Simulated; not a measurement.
# Cu2O4H2YKS2, PBE: a self-consistent calculation at fixed positions

Program: an electronic-structure code (development build), plane waves with its own PAW datasets. The cell is a stack of two films. It was generated, and needn't be a real material.

## Input

Lengths are in Å, energies in eV and positions fractional. Keys for the starting density, mixing and convergence are left out.

```yaml
crystal:
  lattice:
    - [3.54294, -0.001997, 0.004278]
    - [-1.769739, -3.003523, -0.00541]
    - [0.021154, 0.018678, 17.25892]
  atoms:
    - { symbol: Cu, position: [0.240573, 0.877511, 0.117368] }
    - { symbol: Cu, position: [0.568118, 0.544187, 0.304583] }
    - { symbol: O, position: [0.907737, 0.211055, 0.161442] }
    - { symbol: O, position: [0.23365, 0.852113, 0.344694] }
    - { symbol: O, position: [0.566547, 0.530167, 0.077505] }
    - { symbol: O, position: [0.920006, 0.226265, 0.261344] }
    - { symbol: H, position: [0.564298, 0.543131, 0.023418] }
    - { symbol: H, position: [0.886583, 0.193746, 0.212061] }
    - { symbol: "Y", position: [0.660625, 0.769141, 0.766478] }
    - { symbol: K, position: [0.984085, 0.387895, 0.480626] }
    - { symbol: S, position: [0.996923, 0.420674, 0.887264] }
    - { symbol: S, position: [0.346471, 0.093153, 0.655779] }
kpoints:
  mp_grid: { grid: [6, 6, 1], shift: [0.0, 0.5, 0.5] }
magnetization:
  spin_polarized: false
scf:
  occupations: { method: fermi_dirac }
  lower_state_search: "off"
hamiltonian:
  pseudopotentials: { kind: paw }
  xc: pbe
basis:
  ecutwfc: 420
```

## Result

- Free energy: -22734.4040 eV per cell, -1894.5337 eV per atom (its zero depends on the PAW datasets)
- Energy extrapolated to zero smearing: -22734.2831 eV per cell
- Valence electrons: 96
- k-points at the start of the run: 18
- Spin: not polarised

Electrons near each atom are the smooth valence density's integral over a sphere (radii in Å: Cu 1.40, O 0.95, H 0.66, Y 1.40, K 1.40, S 1.32). The spheres may overlap, only waves up to 11 Å⁻¹ are summed, and the values aren't ionic charges.

| Atom | Electrons |
|---|---|
| Cu 1 | 18.40 |
| Cu 2 | 18.43 |
| O 3 | 5.87 |
| O 4 | 5.49 |
| O 5 | 5.82 |
| O 6 | 5.88 |
| H 7 | 1.14 |
| H 8 | 2.18 |
| Y 9 | 8.86 |
| K 10 | 7.83 |
| S 11 | 5.12 |
| S 12 | 5.29 |

Long-wave Fourier components of the smooth valence density, as its integral over the cell times exp(-iG·r), in electrons:

| h k l | d, Å | Re | Im |
|---|---|---|---|
| 0 0 1 | 17.259 | 7.06 | -31.9 |
| 0 0 2 | 8.629 | -22.5 | -6.75 |
| 0 0 3 | 5.753 | -0.54 | -12.2 |
| 0 0 4 | 4.315 | -10.7 | -20.6 |
| 0 0 5 | 3.452 | -36.7 | 8.53 |
| 1 0 0 | 3.054 | -5.06 | -3.18 |
| 1 -1 0 | 3.050 | 0.71 | -3.67 |
| 1 0 1 | 3.007 | -4.91 | -2.88 |
| 1 0 -1 | 3.006 | 4.96 | -8.99 |
| 1 -1 1 | 3.006 | -9.20 | -5.27 |
| 0 1 0 | 3.005 | -7.07 | 8.63 |
| 1 -1 -1 | 3.002 | 2.35 | -4.16 |
| 0 1 -1 | 2.961 | 6.10 | 0.88 |
| 0 1 1 | 2.959 | 9.82 | 12.1 |

This state isn't known to be the ground state.
